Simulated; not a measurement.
# Cu2SnHo, PBE +U: a self-consistent calculation at fixed positions

Program: an electronic-structure code (development build), plane waves with its own PAW datasets. The cell is a known structure type with other elements put in, then strained and with its atoms displaced. It was generated, and needn't be a real material.

## Input

Lengths are in Å, energies in eV and positions fractional. Keys for the starting density, mixing and convergence are left out.

```yaml
crystal:
  lattice:
    - [-0.134955, 3.277119, 3.355792]
    - [3.067709, -0.050707, 3.271544]
    - [3.174319, 3.299481, -0.157317]
  atoms:
    - { symbol: Cu, position: [0.277307, 0.21812, 0.242084], spin: 1.0 }
    - { symbol: Cu, position: [0.793228, 0.732259, 0.735626], spin: 1.0 }
    - { symbol: Sn, position: [0.996196, 0.003204, 0.012329] }
    - { symbol: Ho, position: [0.489195, 0.4765, 0.525927], spin: 4.0 }
kpoints:
  mp_grid: { grid: [5, 5, 5], shift: [0.5, 0.5, 0.0] }
magnetization:
  spin_polarized: true
scf:
  occupations: { method: fermi_dirac }
hamiltonian:
  pseudopotentials: { kind: paw }
  xc: pbe
  hubbard:
    projectors: all-electron-ortho-atomic
    sites:
      - { species: Cu, l: d, u_eff: 2.78 }
      - { species: Ho, l: f, u_eff: 5.5 }
basis:
  ecutwfc: 420
```

## Result

- Free energy: -30593.7390 eV per cell, -7648.4348 eV per atom (its zero depends on the PAW datasets)
- Energy extrapolated to zero smearing: -30593.7179 eV per cell
- Valence electrons: 73
- k-points at the start of the run: 63
- Spin: collinear
- Total spin moment of the cell: about 4.0 μB

Electrons near each atom are the smooth valence density's integral over a sphere (radii in Å: Cu 1.40, Sn 1.40, Ho 1.40). The spheres may overlap, only waves up to 11 Å⁻¹ are summed, and the values aren't ionic charges. The spin moments are the program's own, from other spheres that don't overlap.

| Atom | Electrons | Spin moment, μB |
|---|---|---|
| Cu 1 | 18.61 | -0.01 |
| Cu 2 | 18.62 | -0.01 |
| Sn 3 | 12.35 | -0.01 |
| Ho 4 | 18.90 | 4.00 |

Long-wave Fourier components of the smooth valence density, as its integral over the cell times exp(-iG·r), in electrons:

| h k l | d, Å | Re | Im |
|---|---|---|---|
| 0 0 1 | 3.912 | -6.23 | 1.74 |
| 1 0 0 | 3.881 | -4.14 | -1.19 |
| 0 1 0 | 3.747 | -4.10 | -2.23 |
| 1 1 1 | 3.672 | -7.96 | -1.51 |
| 1 1 0 | 3.385 | -7.37 | 5.17 |
| 1 0 1 | 3.313 | -7.05 | 2.77 |
| 0 1 1 | 3.182 | -6.78 | -7.78 |
| 1 0 -1 | 2.408 | 42.2 | -4.25 |
| 0 1 -1 | 2.394 | 42.8 | 5.98 |
| 2 1 1 | 2.342 | 41.8 | -4.46 |
| 1 -1 0 | 2.306 | 40.3 | -9.89 |
| 1 1 2 | 2.284 | 41.6 | -0.23 |
| 1 2 1 | 2.238 | 40.4 | 5.42 |
| 1 1 -1 | 2.080 | -0.88 | -3.50 |

This state isn't known to be the ground state. An open f shell has many self-consistent states, and a run often ends in a higher one.
